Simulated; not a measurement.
# DyO6As3H3, PBE: a self-consistent calculation at fixed positions

Program: an electronic-structure code (development build), plane waves with its own PAW datasets. The cell is a known structure type with other elements put in, then strained and with its atoms displaced. It was generated, and needn't be a real material.

## Input

Lengths are in Å, energies in eV and positions fractional. Keys for the starting density, mixing and convergence are left out.

```yaml
crystal:
  lattice:
    - [5.7577, 3.56634, 1.419707]
    - [-5.633105, 3.328938, 1.468453]
    - [-0.143299, -6.970892, 1.614762]
  atoms:
    - { symbol: Dy, position: [0.478889, 0.478539, 0.480495] }
    - { symbol: O, position: [0.377576, 0.369242, 0.772489] }
    - { symbol: O, position: [0.764641, 0.357293, 0.358267] }
    - { symbol: O, position: [0.380578, 0.783259, 0.379557] }
    - { symbol: O, position: [0.078189, 0.072486, 0.814878] }
    - { symbol: O, position: [0.81685, 0.073202, 0.074141] }
    - { symbol: O, position: [0.075969, 0.826123, 0.075196] }
    - { symbol: As, position: [0.087693, 0.087002, 0.632805] }
    - { symbol: As, position: [0.654782, 0.113513, 0.116019] }
    - { symbol: As, position: [0.098534, 0.638134, 0.098189] }
    - { symbol: H, position: [0.879212, 0.875517, 0.359556] }
    - { symbol: H, position: [0.353945, 0.873751, 0.874187] }
    - { symbol: H, position: [0.877371, 0.358942, 0.879291] }
kpoints:
  mp_grid: { grid: [5, 5, 4], shift: [0.0, 0.5, 0.0] }
magnetization:
  spin_polarized: false
scf:
  occupations: { method: cold, width: 0.0634 }
  lower_state_search: "off"
hamiltonian:
  pseudopotentials: { kind: paw }
  xc: pbe
total_charge: 1
basis:
  ecutwfc: 420
```

## Result

- Free energy: -28599.2201 eV per cell, -2199.9400 eV per atom (its zero depends on the PAW datasets)
- Energy extrapolated to zero smearing: -28599.2023 eV per cell
- Valence electrons: 103
- k-points at the start of the run: 51
- Spin: not polarised

Electrons near each atom are the smooth valence density's integral over a sphere (radii in Å: Dy 1.40, O 0.95, As 1.40, H 0.66). The spheres may overlap, only waves up to 11 Å⁻¹ are summed, and the values aren't ionic charges.

| Atom | Electrons |
|---|---|
| Dy 1 | 17.65 |
| O 2 | 6.08 |
| O 3 | 6.76 |
| O 4 | 6.26 |
| O 5 | 6.33 |
| O 6 | 6.31 |
| O 7 | 6.27 |
| As 8 | 18.53 |
| As 9 | 19.42 |
| As 10 | 18.74 |
| H 11 | 1.14 |
| H 12 | 0.98 |
| H 13 | 1.14 |

Long-wave Fourier components of the smooth valence density, as its integral over the cell times exp(-iG·r), in electrons:

| h k l | d, Å | Re | Im |
|---|---|---|---|
| 1 0 -1 | 6.034 | 5.62 | -0.06 |
| 0 1 -1 | 5.821 | 5.91 | 0.05 |
| 1 -1 0 | 5.692 | 5.84 | -0.34 |
| 0 0 1 | 4.182 | 1.00 | -9.55 |
| 1 0 0 | 4.081 | 2.81 | -6.79 |
| 0 1 0 | 4.078 | 2.89 | -8.97 |
| 1 1 -2 | 3.469 | -10.4 | 10.9 |
| 1 -1 -1 | 3.408 | -31.0 | -33.0 |
| 2 -1 -1 | 3.387 | -9.42 | -9.60 |
| 1 1 -1 | 3.350 | -30.1 | 30.5 |
| 1 -1 1 | 3.333 | -29.6 | 31.6 |
| 1 -2 1 | 3.274 | -9.59 | 10.0 |
| 1 0 -2 | 3.025 | -7.84 | 21.2 |
| 2 0 -2 | 3.017 | 44.9 | 1.01 |

This state isn't known to be the ground state.
